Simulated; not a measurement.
# Zn2Mn4O8, PBE: a self-consistent calculation at fixed positions

Program: an electronic-structure code (development build), plane waves with its own PAW datasets. The cell is strained, with displaced atoms. It was generated, and needn't be a real material.

## Input

Lengths are in Å, energies in eV and positions fractional. Keys for the starting density, mixing and convergence are left out.

```yaml
crystal:
  lattice:
    - [-0.074315, 5.546685, 0.047072]
    - [5.647506, -0.074315, -0.012672]
    - [2.796822, 2.698195, -4.600637]
  atoms:
    - { symbol: Zn, position: [0.997375, 0.998852, 0.009596] }
    - { symbol: Zn, position: [0.765898, 0.232186, 0.503395] }
    - { symbol: Mn, position: [0.864004, 0.593951, 0.766102] }
    - { symbol: Mn, position: [0.389506, 0.604901, 0.246754] }
    - { symbol: Mn, position: [0.380009, 0.626852, 0.741155] }
    - { symbol: Mn, position: [0.37353, 0.124527, 0.253442] }
    - { symbol: O, position: [0.618651, 0.368814, 0.228054] }
    - { symbol: O, position: [0.144923, 0.418823, 0.711355] }
    - { symbol: O, position: [0.16916, 0.403267, 0.212817] }
    - { symbol: O, position: [0.168083, 0.872343, 0.716648] }
    - { symbol: O, position: [0.154205, 0.86392, 0.264915] }
    - { symbol: O, position: [0.623477, 0.400178, 0.749172] }
    - { symbol: O, position: [0.592543, 0.846689, 0.285266] }
    - { symbol: O, position: [0.608558, 0.84687, 0.767739] }
kpoints:
  mp_grid: { grid: [4, 4, 4], shift: [0.0, 0.0, 0.5] }
magnetization:
  spin_polarized: false
scf:
  occupations: { method: fermi_dirac }
  lower_state_search: "off"
hamiltonian:
  pseudopotentials: { kind: paw }
  xc: pbe
basis:
  ecutwfc: 420
```

## Result

- Free energy: -26769.8711 eV per cell, -1912.1337 eV per atom (its zero depends on the PAW datasets)
- Energy extrapolated to zero smearing: -26769.5261 eV per cell
- Valence electrons: 132
- k-points at the start of the run: 32
- Spin: not polarised

Electrons near each atom are the smooth valence density's integral over a sphere (radii in Å: Zn 1.40, Mn 1.40, O 0.95). The spheres may overlap, only waves up to 11 Å⁻¹ are summed, and the values aren't ionic charges.

| Atom | Electrons |
|---|---|
| Zn 1 | 11.59 |
| Zn 2 | 11.80 |
| Mn 3 | 15.45 |
| Mn 4 | 15.65 |
| Mn 5 | 15.88 |
| Mn 6 | 15.56 |
| O 7 | 5.77 |
| O 8 | 5.75 |
| O 9 | 5.76 |
| O 10 | 5.69 |
| O 11 | 5.71 |
| O 12 | 5.76 |
| O 13 | 5.71 |
| O 14 | 5.72 |

Long-wave Fourier components of the smooth valence density, as the integral over the cell of the density times exp(-iG·r), in electrons:

| h k l | d, Å | Re | Im |
|---|---|---|---|
| 0 1 1 | 4.826 | -11.8 | -11.2 |
| 0 1 0 | 4.808 | -12.8 | 8.95 |
| 1 0 0 | 4.789 | -13.2 | -10.3 |
| 1 0 1 | 4.719 | -9.63 | 10.6 |
| 0 0 1 | 4.617 | -1.00 | -0.43 |
| 1 -1 0 | 4.010 | -0.30 | 2.23 |
| 1 1 1 | 3.905 | 3.87 | 0.01 |
| 1 -1 -1 | 3.050 | 17.8 | 1.44 |
| 1 -1 1 | 3.005 | 16.5 | -6.78 |
| 1 1 0 | 2.995 | 18.1 | -3.77 |
| 1 1 2 | 2.969 | 17.2 | -2.17 |
| 0 2 1 | 2.823 | 16.5 | 3.63 |
| 2 0 1 | 2.772 | 16.3 | -3.27 |
| 1 0 -1 | 2.711 | 22.0 | -18.9 |

This state isn't known to be the ground state. Spin polarisation was switched off, and a magnetic state may lie much lower.
